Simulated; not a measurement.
# S8TlNb5, PBEsol: a self-consistent calculation at fixed positions

Program: an electronic-structure code (development build), plane waves with its own PAW datasets. The cell is a known structure type with other elements put in, then strained and with its atoms displaced. It was generated, and needn't be a real material.

## Input

Lengths are in Å, energies in eV and positions fractional. Keys for the starting density, mixing and convergence are left out.

```yaml
crystal:
  lattice:
    - [-0.010789, 3.329485, 0.00222]
    - [8.751666, -1.693284, -0.018608]
    - [2.072084, -0.012268, -8.340722]
  atoms:
    - { symbol: S, position: [0.271013, 0.52567, 0.648491] }
    - { symbol: S, position: [0.753865, 0.478894, 0.35299] }
    - { symbol: Tl, position: [0.97751, 0.999846, 0.011287] }
    - { symbol: Nb, position: [0.52013, 0.000316, 0.498591] }
    - { symbol: Nb, position: [0.218675, 0.297173, 0.50731] }
    - { symbol: Nb, position: [0.889837, 0.675885, 0.48429] }
    - { symbol: S, position: [0.624501, 0.174284, 0.692617] }
    - { symbol: S, position: [0.446602, 0.810691, 0.313026] }
    - { symbol: S, position: [0.694292, 0.334313, 0.013028] }
    - { symbol: S, position: [0.367258, 0.685208, 0.992726] }
    - { symbol: Nb, position: [0.787731, 0.582073, 0.848452] }
    - { symbol: Nb, position: [0.264969, 0.432531, 0.139992] }
    - { symbol: S, position: [0.94869, 0.877735, 0.67349] }
    - { symbol: S, position: [0.108376, 0.148853, 0.323448] }
kpoints:
  mp_grid: { grid: [6, 2, 2], shift: [0.5, 0.5, 0.5] }
magnetization:
  spin_polarized: false
scf:
  occupations: { method: fermi_dirac, width: 0.0174 }
  lower_state_search: "off"
hamiltonian:
  pseudopotentials: { kind: paw }
  xc: pbesol
basis:
  ecutwfc: 420
```

## Result

- Free energy: -40864.7048 eV per cell, -2918.9075 eV per atom (its zero depends on the PAW datasets)
- Energy extrapolated to zero smearing: -40864.7022 eV per cell
- Valence electrons: 126
- k-points at the start of the run: 12
- Spin: not polarised

Electrons near each atom are the smooth valence density's integral over a sphere (radii in Å: S 1.32, Tl 1.40, Nb 1.40). The spheres may overlap, only waves up to 11 Å⁻¹ are summed, and the values aren't ionic charges.

| Atom | Electrons |
|---|---|
| S 1 | 5.79 |
| S 2 | 5.82 |
| Tl 3 | 11.17 |
| Nb 4 | 11.80 |
| Nb 5 | 11.87 |
| Nb 6 | 11.93 |
| S 7 | 5.55 |
| S 8 | 5.58 |
| S 9 | 5.82 |
| S 10 | 5.68 |
| Nb 11 | 11.77 |
| Nb 12 | 11.94 |
| S 13 | 5.63 |
| S 14 | 5.73 |

Long-wave Fourier components of the smooth valence density, as its integral over the cell times exp(-iG·r), in electrons:

| h k l | d, Å | Re | Im |
|---|---|---|---|
| 0 1 0 | 8.484 | -10.1 | 0.29 |
| 0 0 1 | 8.337 | -13.7 | -1.17 |
| 0 1 1 | 6.834 | -13.7 | 1.69 |
| 0 1 -1 | 5.333 | -0.56 | 0.72 |
| 0 2 0 | 4.242 | 12.6 | -3.21 |
| 0 2 1 | 4.218 | 24.3 | 3.03 |
| 0 0 2 | 4.168 | 26.5 | -0.67 |
| 0 1 2 | 4.163 | -1.44 | -2.35 |
| 0 2 -1 | 3.456 | 1.55 | 2.16 |
| 0 1 -2 | 3.426 | 16.5 | 0.45 |
| 0 2 2 | 3.417 | 14.7 | -3.59 |
| 1 -1 0 | 3.271 | 11.1 | -1.24 |
| 1 0 0 | 3.263 | 5.04 | 0.04 |
| 1 -1 -1 | 3.096 | -2.84 | 5.79 |

This state isn't known to be the ground state.
